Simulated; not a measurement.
# SrGe2Cd2, PBE: a self-consistent calculation at fixed positions

Program: an electronic-structure code (development build), plane waves with its own PAW datasets. The cell is strained, with displaced atoms. It was generated, and needn't be a real material.

## Input

Lengths are in Å, energies in eV and positions fractional. Keys for the starting density, mixing and convergence are left out.

```yaml
crystal:
  lattice:
    - [-0.016867, 4.703223, -0.090644]
    - [4.620366, -0.016867, -0.01824]
    - [2.325009, 2.458769, -6.063083]
  atoms:
    - { symbol: Sr, position: [0.998055, 0.996412, 0.008142] }
    - { symbol: Ge, position: [0.406136, 0.394843, 0.214085] }
    - { symbol: Ge, position: [0.629752, 0.612759, 0.770933] }
    - { symbol: Cd, position: [0.734731, 0.230842, 0.500444] }
    - { symbol: Cd, position: [0.273589, 0.747602, 0.490662] }
kpoints:
  mp_grid: { grid: [4, 4, 3], shift: [0.0, 0.5, 0.0] }
magnetization:
  spin_polarized: false
scf:
  occupations: { method: methfessel_paxton, width: 0.0419 }
  lower_state_search: "off"
hamiltonian:
  pseudopotentials: { kind: paw }
  xc: pbe
basis:
  ecutwfc: 420
```

## Result

- Free energy: -28644.5506 eV per cell, -5728.9101 eV per atom (its zero depends on the PAW datasets)
- Energy extrapolated to zero smearing: -28644.5505 eV per cell
- Valence electrons: 78
- k-points at the start of the run: 24
- Spin: not polarised

Electrons near each atom are the smooth valence density's integral over a sphere (radii in Å: Sr 1.40, Ge 1.40, Cd 1.40). The spheres may overlap, only waves up to 11 Å⁻¹ are summed, and the values aren't ionic charges.

| Atom | Electrons |
|---|---|
| Sr 1 | 7.95 |
| Ge 2 | 12.83 |
| Ge 3 | 12.82 |
| Cd 4 | 18.71 |
| Cd 5 | 18.70 |

Long-wave Fourier components of the smooth valence density, as its integral over the cell times exp(-iG·r), in electrons:

| h k l | d, Å | Re | Im |
|---|---|---|---|
| 0 0 1 | 6.005 | -23.5 | -1.19 |
| 1 0 1 | 4.436 | -8.31 | 0.93 |
| 0 1 1 | 4.324 | -11.7 | -0.66 |
| 1 0 0 | 4.321 | -14.9 | 2.16 |
| 0 1 0 | 4.301 | -9.64 | 0.68 |
| 1 -1 0 | 3.307 | -3.08 | 0.82 |
| 1 1 1 | 3.283 | -2.94 | -3.85 |
| 1 0 2 | 3.107 | 12.8 | -0.66 |
| 0 1 2 | 3.038 | 14.2 | 0.29 |
| 0 1 -1 | 3.014 | 11.7 | -0.42 |
| 0 0 2 | 3.003 | 13.2 | -0.69 |
| 1 0 -1 | 2.991 | 18.2 | -1.47 |
| 1 -1 1 | 2.924 | 34.5 | -2.17 |
| 1 1 2 | 2.921 | 33.8 | 2.12 |

This state isn't known to be the ground state.
